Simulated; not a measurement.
# PHg2, r2SCAN: a self-consistent calculation at fixed positions

Program: an electronic-structure code (development build), plane waves with its own PAW datasets. The cell is a known structure type with other elements put in, at an estimated volume. It was generated, and needn't be a real material.

## Input

Lengths are in Å, energies in eV and positions fractional. Keys for the starting density, mixing and convergence are left out.

```yaml
crystal:
  lattice:
    - [0.0, 3.47819, 3.47819]
    - [3.47819, 0.0, 3.47819]
    - [3.47819, 3.47819, 0.0]
  atoms:
    - { symbol: P, position: [0.0, 0.0, 0.0] }
    - { symbol: Hg, position: [0.25, 0.25, 0.25] }
    - { symbol: Hg, position: [0.75, 0.75, 0.75] }
kpoints:
  mp_grid: { grid: [5, 5, 5], shift: [0.0, 0.0, 0.0] }
magnetization:
  spin_polarized: false
scf:
  occupations: { method: gaussian, width: 0.0795 }
  lower_state_search: "off"
hamiltonian:
  pseudopotentials: { kind: paw }
  xc: r2scan
basis:
  ecutwfc: 500
```

## Result

- Free energy: -28413.3673 eV per cell, -9471.1224 eV per atom (its zero depends on the PAW datasets)
- Energy extrapolated to zero smearing: -28413.3604 eV per cell
- Valence electrons: 45
- k-points at the start of the run: 10
- Spin: not polarised

Electrons near each atom are the smooth valence density's integral over a sphere (radii in Å: P 1.39, Hg 1.40). The spheres may overlap, only waves up to 11 Å⁻¹ are summed, and the values aren't ionic charges.

| Atom | Electrons |
|---|---|
| P 1 | 4.04 |
| Hg 2 | 18.45 |
| Hg 3 | 18.45 |

Long-wave Fourier components of the smooth valence density, as its integral over the cell times exp(-iG·r), in electrons:

| h k l | d, Å | Re | Im |
|---|---|---|---|
| 0 0 1 | 4.016 | 2.79 | 0.00 |
| 0 1 0 | 4.016 | 2.79 | 0.00 |
| 1 0 0 | 4.016 | 2.79 | 0.00 |
| 1 1 1 | 4.016 | 2.79 | 0.00 |
| 0 1 1 | 3.478 | -25.6 | 0.00 |
| 1 0 1 | 3.478 | -25.6 | 0.00 |
| 1 1 0 | 3.478 | -25.6 | 0.00 |
| 0 1 -1 | 2.459 | 21.5 | 0.00 |
| 1 0 -1 | 2.459 | 21.5 | 0.00 |
| 1 1 2 | 2.459 | 21.5 | 0.00 |
| 1 2 1 | 2.459 | 21.5 | 0.00 |
| 1 -1 0 | 2.459 | 21.5 | 0.00 |
| 2 1 1 | 2.459 | 21.5 | 0.00 |
| 0 1 2 | 2.097 | 0.37 | 0.00 |

This state isn't known to be the ground state.
